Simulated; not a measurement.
# Fe4N4, PBE: a self-consistent calculation at fixed positions

Program: an electronic-structure code (development build), plane waves with its own PAW datasets. The cell is a slab in vacuum. It was generated, and needn't be a real material.

## Input

Lengths are in Å, energies in eV and positions fractional. Keys for the starting density, mixing and convergence are left out.

```yaml
crystal:
  lattice:
    - [5.393051, 0.0, 0.0]
    - [-0.798022, 3.033078, 0.0]
    - [0.0, 0.0, 18.812721]
  atoms:
    - { symbol: Fe, position: [0.774355, 0.135854, 0.048463], spin: 4.0 }
    - { symbol: Fe, position: [0.29289, 0.455897, 0.104957], spin: 4.0 }
    - { symbol: Fe, position: [0.820476, 0.716852, 0.180632], spin: 4.0 }
    - { symbol: Fe, position: [0.417873, 0.0302, 0.255857], spin: 4.0 }
    - { symbol: "N", position: [0.089893, 0.34205, 0.023116], spin: 0.0 }
    - { symbol: "N", position: [0.636522, 0.574507, 0.091329], spin: 0.0 }
    - { symbol: "N", position: [0.201801, 0.924611, 0.16697], spin: 0.0 }
    - { symbol: "N", position: [0.773814, 0.218796, 0.228592], spin: 0.0 }
kpoints:
  mp_grid: { grid: [4, 6, 1], shift: [0.0, 0.5, 0.0] }
magnetization:
  spin_polarized: true
scf:
  occupations: { method: fermi_dirac, width: 0.0914 }
hamiltonian:
  pseudopotentials: { kind: paw }
  xc: pbe
basis:
  ecutwfc: 420
```

## Result

- Free energy: -19453.2572 eV per cell, -2431.6572 eV per atom (its zero depends on the PAW datasets)
- Energy extrapolated to zero smearing: -19453.1479 eV per cell
- Valence electrons: 84
- k-points at the start of the run: 12
- Spin: collinear
- Total spin moment of the cell: about 3.0 μB

Electrons near each atom are the smooth valence density's integral over a sphere (radii in Å: Fe 1.40, N 1.02). The spheres may overlap, only waves up to 11 Å⁻¹ are summed, and the values aren't ionic charges. The spin moments are the program's own, from other spheres that don't overlap.

| Atom | Electrons | Spin moment, μB |
|---|---|---|
| Fe 1 | 16.39 | 1.66 |
| Fe 2 | 16.36 | -1.49 |
| Fe 3 | 16.59 | -0.32 |
| Fe 4 | 15.38 | 2.62 |
| N 5 | 4.74 | -0.03 |
| N 6 | 5.00 | -0.01 |
| N 7 | 4.75 | 0.04 |
| N 8 | 4.87 | -0.02 |

Long-wave Fourier components of the smooth valence density, as its integral over the cell times exp(-iG·r), in electrons:

| h k l | d, Å | Re | Im |
|---|---|---|---|
| 0 0 1 | 18.813 | 45.9 | -57.2 |
| 0 0 2 | 9.406 | -9.24 | -45.4 |
| 0 0 3 | 6.271 | -12.4 | -8.79 |
| 1 0 0 | 5.215 | -4.81 | 7.21 |
| 1 0 1 | 5.026 | 6.78 | 14.4 |
| 1 0 -1 | 5.026 | 1.41 | -0.62 |
| 0 0 4 | 4.703 | 6.24 | -7.46 |
| 1 0 2 | 4.561 | 14.6 | 0.78 |
| 1 0 -2 | 4.561 | 5.15 | 6.14 |
| 1 0 3 | 4.010 | -1.41 | -5.78 |
| 1 0 -3 | 4.010 | -2.31 | 7.05 |
| 0 0 5 | 3.763 | -0.23 | -19.3 |
| 1 0 4 | 3.493 | -7.46 | 15.8 |
| 1 0 -4 | 3.493 | -0.03 | 0.11 |

This state isn't known to be the ground state.
